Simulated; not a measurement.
# La2Pd2K2O6, PBE: a self-consistent calculation at fixed positions

Program: an electronic-structure code (development build), plane waves with its own PAW datasets. The cell is a slab in vacuum. It was generated, and needn't be a real material.

## Input

Lengths are in Å, energies in eV and positions fractional. Keys for the starting density, mixing and convergence are left out.

```yaml
crystal:
  lattice:
    - [4.214292, 0.0, 0.0]
    - [-2.277158, 6.334918, 0.0]
    - [0.0, 0.0, 23.00126128]
  atoms:
    - { symbol: La, position: [0.895855, 0.586822, 0.63045505] }
    - { symbol: La, position: [0.342541, 0.721503, 0.36954495] }
    - { symbol: Pd, position: [0.031942, 0.096205, 0.41742225] }
    - { symbol: Pd, position: [0.219431, 0.256458, 0.58499495] }
    - { symbol: K, position: [0.50334, 0.91172, 0.52178715] }
    - { symbol: K, position: [0.741546, 0.435679, 0.48250981] }
    - { symbol: O, position: [0.097017, 0.96382, 0.61531088] }
    - { symbol: O, position: [0.188635, 0.381716, 0.39127129] }
    - { symbol: O, position: [0.697094, 0.268918, 0.5950278] }
    - { symbol: O, position: [0.55324, 0.063576, 0.41199951] }
    - { symbol: O, position: [0.357741, 0.537761, 0.56566856] }
    - { symbol: O, position: [0.957753, 0.802799, 0.43161403] }
kpoints:
  mp_grid: { grid: [5, 3, 1], shift: [0.0, 0.5, 0.0] }
magnetization:
  spin_polarized: true
scf:
  occupations: { method: gaussian, width: 0.067 }
hamiltonian:
  pseudopotentials: { kind: paw }
  xc: pbe
efield:
  axis: 3
  dipole_correction: true
basis:
  ecutwfc: 420
```

## Result

- Free energy: -32928.1843 eV per cell, -2744.0154 eV per atom (its zero depends on the PAW datasets)
- Energy extrapolated to zero smearing: -32928.1842 eV per cell
- Valence electrons: 112
- k-points at the start of the run: 8
- Spin: collinear, with every site's spin moment under 0.01 μB

Electrons near each atom are the smooth valence density's integral over a sphere (radii in Å: La 1.40, Pd 1.40, K 1.40, O 0.95). The spheres may overlap, only waves up to 11 Å⁻¹ are summed, and the values aren't ionic charges.

| Atom | Electrons |
|---|---|
| La 1 | 8.33 |
| La 2 | 8.34 |
| Pd 3 | 17.75 |
| Pd 4 | 17.80 |
| K 5 | 7.89 |
| K 6 | 7.90 |
| O 7 | 5.56 |
| O 8 | 5.65 |
| O 9 | 5.65 |
| O 10 | 5.62 |
| O 11 | 5.69 |
| O 12 | 5.65 |

Long-wave Fourier components of the smooth valence density, as its integral over the cell times exp(-iG·r), in electrons:

| h k l | d, Å | Re | Im |
|---|---|---|---|
| 0 0 1 | 23.001 | -93.4 | 0.80 |
| 0 0 2 | 11.501 | 47.3 | -0.86 |
| 0 0 3 | 7.667 | 3.85 | -0.02 |
| 0 1 0 | 6.335 | 6.03 | -15.7 |
| 0 1 1 | 6.107 | -0.27 | 5.98 |
| 0 1 -1 | 6.107 | -11.9 | 23.5 |
| 0 0 4 | 5.750 | -38.9 | 1.34 |
| 0 1 2 | 5.549 | -3.76 | 3.72 |
| 0 1 -2 | 5.549 | 14.5 | -25.5 |
| 0 1 3 | 4.884 | 6.52 | -13.4 |
| 0 1 -3 | 4.884 | -11.1 | 18.7 |
| 0 0 5 | 4.600 | 48.8 | -2.22 |
| 0 1 4 | 4.258 | -8.91 | 22.2 |
| 0 1 -4 | 4.258 | 2.43 | -4.36 |

This state isn't known to be the ground state.
